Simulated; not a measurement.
# Ru4La2, PBEsol with spin-orbit coupling: a self-consistent calculation at fixed positions

Program: an electronic-structure code (development build), plane waves with its own PAW datasets. The cell is a known structure type with other elements put in, at an estimated volume. It was generated, and needn't be a real material.

## Input

Lengths are in Å, energies in eV and positions fractional. Keys for the starting density, mixing and convergence are left out.

```yaml
crystal:
  lattice:
    - [0.0, 3.846758, 3.846758]
    - [3.846758, 0.0, 3.846758]
    - [3.846758, 3.846758, 0.0]
  atoms:
    - { symbol: Ru, position: [0.625, 0.625, 0.625], spin: 2, spin_axis: [0.0, 0.70711, 0.70711] }
    - { symbol: Ru, position: [0.125, 0.625, 0.625], spin: 2, spin_axis: [0.0, 0.70711, 0.70711] }
    - { symbol: Ru, position: [0.625, 0.625, 0.125], spin: 2, spin_axis: [0.0, 0.70711, 0.70711] }
    - { symbol: Ru, position: [0.625, 0.125, 0.625], spin: 2, spin_axis: [0.0, 0.70711, 0.70711] }
    - { symbol: La, position: [0.0, 0.0, 0.0] }
    - { symbol: La, position: [0.25, 0.25, 0.25] }
kpoints:
  mp_grid: { grid: [4, 4, 4], shift: [0.0, 0.0, 0.0] }
magnetization:
  noncollinear: true
  spin_orbit: true
scf:
  occupations: { method: cold, width: 0.1375 }
hamiltonian:
  pseudopotentials: { kind: paw_fr }
  xc: pbesol
basis:
  ecutwfc: 420
```

## Result

- Free energy: -35605.3770 eV per cell, -5934.2295 eV per atom (its zero depends on the PAW datasets)
- Energy extrapolated to zero smearing: -35605.3777 eV per cell
- Valence electrons: 86
- k-points at the start of the run: 18
- Spin: spinor wavefunctions, with every site's spin moment under 0.01 μB

Electrons near each atom are the smooth valence density's integral over a sphere (radii in Å: Ru 1.40, La 1.40). The spheres may overlap, only waves up to 11 Å⁻¹ are summed, and the values aren't ionic charges.

| Atom | Electrons |
|---|---|
| Ru 1 | 15.18 |
| Ru 2 | 15.18 |
| Ru 3 | 15.18 |
| Ru 4 | 15.18 |
| La 5 | 8.40 |
| La 6 | 8.40 |

Long-wave Fourier components of the smooth valence density, as its integral over the cell times exp(-iG·r), in electrons:

| h k l | d, Å | Re | Im |
|---|---|---|---|
| 0 1 0 | 4.442 | -11.1 | 11.1 |
| 1 0 0 | 4.442 | -11.1 | 11.1 |
| 0 0 1 | 4.442 | -11.1 | 11.1 |
| 1 1 1 | 4.442 | -11.1 | -11.1 |
| 0 1 -1 | 2.720 | 6.49 | 0.00 |
| 1 0 -1 | 2.720 | 6.49 | 0.00 |
| 1 2 1 | 2.720 | 6.49 | 0.00 |
| 1 -1 0 | 2.720 | 6.49 | 0.00 |
| 2 1 1 | 2.720 | 6.49 | 0.00 |
| 1 1 2 | 2.720 | 6.49 | 0.00 |
| 1 2 0 | 2.320 | 12.5 | 12.5 |
| 2 1 0 | 2.320 | 12.5 | 12.5 |
| 2 2 1 | 2.320 | 12.5 | -12.5 |
| 0 2 1 | 2.320 | 12.5 | 12.5 |

This state isn't known to be the ground state.
